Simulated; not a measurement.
# Cs2MoCl6, a composed functional: a self-consistent calculation at fixed positions

Program: an electronic-structure code (development build), plane waves with its own PAW datasets. The cell is strained, with displaced atoms. It was generated, and needn't be a real material.

## Input

Lengths are in Å, energies in eV and positions fractional. Keys for the starting density, mixing and convergence are left out.

```yaml
crystal:
  lattice:
    - [-0.007051, 5.14319, 5.140813]
    - [5.094298, 0.021747, 5.112015]
    - [5.115423, 5.135516, 0.000622]
  atoms:
    - { symbol: Cs, position: [0.251518, 0.251025, 0.245266] }
    - { symbol: Cs, position: [0.749318, 0.749193, 0.748657] }
    - { symbol: Mo, position: [0.00467, 0.001746, 0.996938] }
    - { symbol: Cl, position: [0.230225, 0.775437, 0.225194] }
    - { symbol: Cl, position: [0.22937, 0.763455, 0.778887] }
    - { symbol: Cl, position: [0.769917, 0.229758, 0.771209] }
    - { symbol: Cl, position: [0.763135, 0.232416, 0.232218] }
    - { symbol: Cl, position: [0.227819, 0.232187, 0.772315] }
    - { symbol: Cl, position: [0.768635, 0.76664, 0.231686] }
kpoints:
  mp_grid: { grid: [3, 3, 3], shift: [0.5, 0.0, 0.0] }
magnetization:
  spin_polarized: false
scf:
  occupations: { method: cold, width: 0.0151 }
  lower_state_search: "off"
hamiltonian:
  pseudopotentials: { kind: paw }
  xc:
    exchange: { pbe: { weight: 1.0, kappa: 0.488, mu: 0.1613 } }
    correlation: pbe
basis:
  ecutwfc: 420
```

## Result

- Free energy: -22523.7684 eV per cell, -2502.6409 eV per atom (its zero depends on the PAW datasets)
- Energy extrapolated to zero smearing: -22523.7681 eV per cell
- Valence electrons: 74
- k-points at the start of the run: 14
- Spin: not polarised

Electrons near each atom are the smooth valence density's integral over a sphere (radii in Å: Cs 1.40, Mo 1.40, Cl 1.28). The spheres may overlap, only waves up to 11 Å⁻¹ are summed, and the values aren't ionic charges.

| Atom | Electrons |
|---|---|
| Cs 1 | 6.67 |
| Cs 2 | 6.67 |
| Mo 3 | 12.72 |
| Cl 4 | 6.24 |
| Cl 5 | 6.24 |
| Cl 6 | 6.23 |
| Cl 7 | 6.22 |
| Cl 8 | 6.24 |
| Cl 9 | 6.21 |

Long-wave Fourier components of the smooth valence density, as the integral over the cell of the density times exp(-iG·r), in electrons:

| h k l | d, Å | Re | Im |
|---|---|---|---|
| 1 0 0 | 5.930 | 15.7 | -0.24 |
| 1 1 1 | 5.919 | 16.0 | -0.22 |
| 0 0 1 | 5.918 | 16.7 | 0.13 |
| 0 1 0 | 5.886 | 15.6 | -0.13 |
| 1 0 1 | 5.128 | 10.7 | -0.57 |
| 1 1 0 | 5.126 | 10.6 | -0.35 |
| 0 1 1 | 5.108 | 10.6 | -0.04 |
| 2 1 1 | 3.636 | 8.92 | -0.20 |
| 1 0 -1 | 3.628 | 8.97 | -1.42 |
| 1 1 2 | 3.624 | 9.07 | 0.41 |
| 0 1 -1 | 3.615 | 8.95 | 0.07 |
| 1 -1 0 | 3.614 | 8.86 | -0.35 |
| 1 2 1 | 3.608 | 8.78 | -0.53 |
| 2 1 0 | 3.099 | 6.90 | -0.60 |

This state isn't known to be the ground state.
